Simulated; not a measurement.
# GdTl3, PBE +U with spin-orbit coupling: a self-consistent calculation at fixed positions

Program: an electronic-structure code (development build), plane waves with its own PAW datasets. The cell is a crystal's, with a point defect. It was generated, and needn't be a real material.

## Input

Lengths are in Å, energies in eV and positions fractional. Keys for the starting density, mixing and convergence are left out.

```yaml
crystal:
  lattice:
    - [4.615507, 0.059252, 0.004236]
    - [0.059252, 4.706012, -0.005749]
    - [0.004236, -0.005749, 4.556067]
  atoms:
    - { symbol: Gd, position: [0.94816, 0.991681, 0.025641], spin: 7, spin_axis: [-0.31934, 0.74596, 0.58443] }
    - { symbol: Tl, position: [0.051216, 0.518369, 0.441197] }
    - { symbol: Tl, position: [0.52918, 0.987232, 0.5408] }
    - { symbol: Tl, position: [0.492773, 0.487853, 0.97228] }
kpoints:
  mp_grid: { grid: [4, 4, 4], shift: [0.0, 0.0, 0.5] }
magnetization:
  noncollinear: true
  spin_orbit: true
scf:
  occupations: { method: cold, width: 0.0859 }
hamiltonian:
  pseudopotentials: { kind: paw_fr }
  xc: pbe
  hubbard:
    projectors: all-electron-ortho-atomic
    sites: [{ species: Gd, l: f, u_eff: 3.6 }]
basis:
  ecutwfc: 420
```

## Result

- Free energy: -43782.5298 eV per cell, -10945.6324 eV per atom (its zero depends on the PAW datasets)
- Energy extrapolated to zero smearing: -43782.5301 eV per cell
- Valence electrons: 57
- k-points at the start of the run: 64
- Spin: spinor wavefunctions
- Total spin moment of the cell: about (6.4, 3.0, 1.5) μB

Electrons near each atom are the smooth valence density's integral over a sphere (radii in Å: Gd 1.40, Tl 1.40). The spheres may overlap, only waves up to 11 Å⁻¹ are summed, and the values aren't ionic charges. The spin moments are the program's own, under a smooth weight round each atom that overlaps its neighbours', so an atom can show some of a neighbour's spin and they needn't add up to the total.

| Atom | Electrons | Spin moment (x, y, z), μB |
|---|---|---|
| Gd 1 | 15.76 | 5.95, 2.85, 1.37 |
| Tl 2 | 11.43 | 0.00, 0.00, 0.00 |
| Tl 3 | 11.45 | 0.00, 0.00, 0.00 |
| Tl 4 | 11.43 | 0.00, 0.00, 0.00 |

Eigenvalues of the Hubbard occupation matrices (spin and orbital together):

- Gd 1 4f: 0.00 0.00 0.00 0.01 0.01 0.01 0.01 1.00 1.00 1.00 1.00 1.00 1.00 1.00

Long-wave Fourier components of the smooth valence density, as its integral over the cell times exp(-iG·r), in electrons:

| h k l | d, Å | Re | Im |
|---|---|---|---|
| 0 1 0 | 4.705 | 4.13 | 1.89 |
| 1 0 0 | 4.614 | 2.98 | 2.70 |
| 0 0 1 | 4.556 | 4.67 | -1.58 |
| 1 1 0 | 3.337 | 3.45 | 9.18 |
| 0 1 -1 | 3.277 | 2.84 | -2.91 |
| 0 1 1 | 3.269 | 3.55 | 0.14 |
| 1 -1 0 | 3.253 | 3.49 | 6.25 |
| 1 0 1 | 3.245 | 2.81 | -3.37 |
| 1 0 -1 | 3.239 | 3.96 | 11.4 |
| 1 1 -1 | 2.693 | 24.3 | 1.02 |
| 1 1 1 | 2.692 | 26.6 | 1.23 |
| 1 -1 1 | 2.651 | 26.0 | -0.12 |
| 1 -1 -1 | 2.644 | 25.0 | -0.61 |
| 0 2 0 | 2.352 | 22.8 | 1.27 |

This state isn't known to be the ground state.
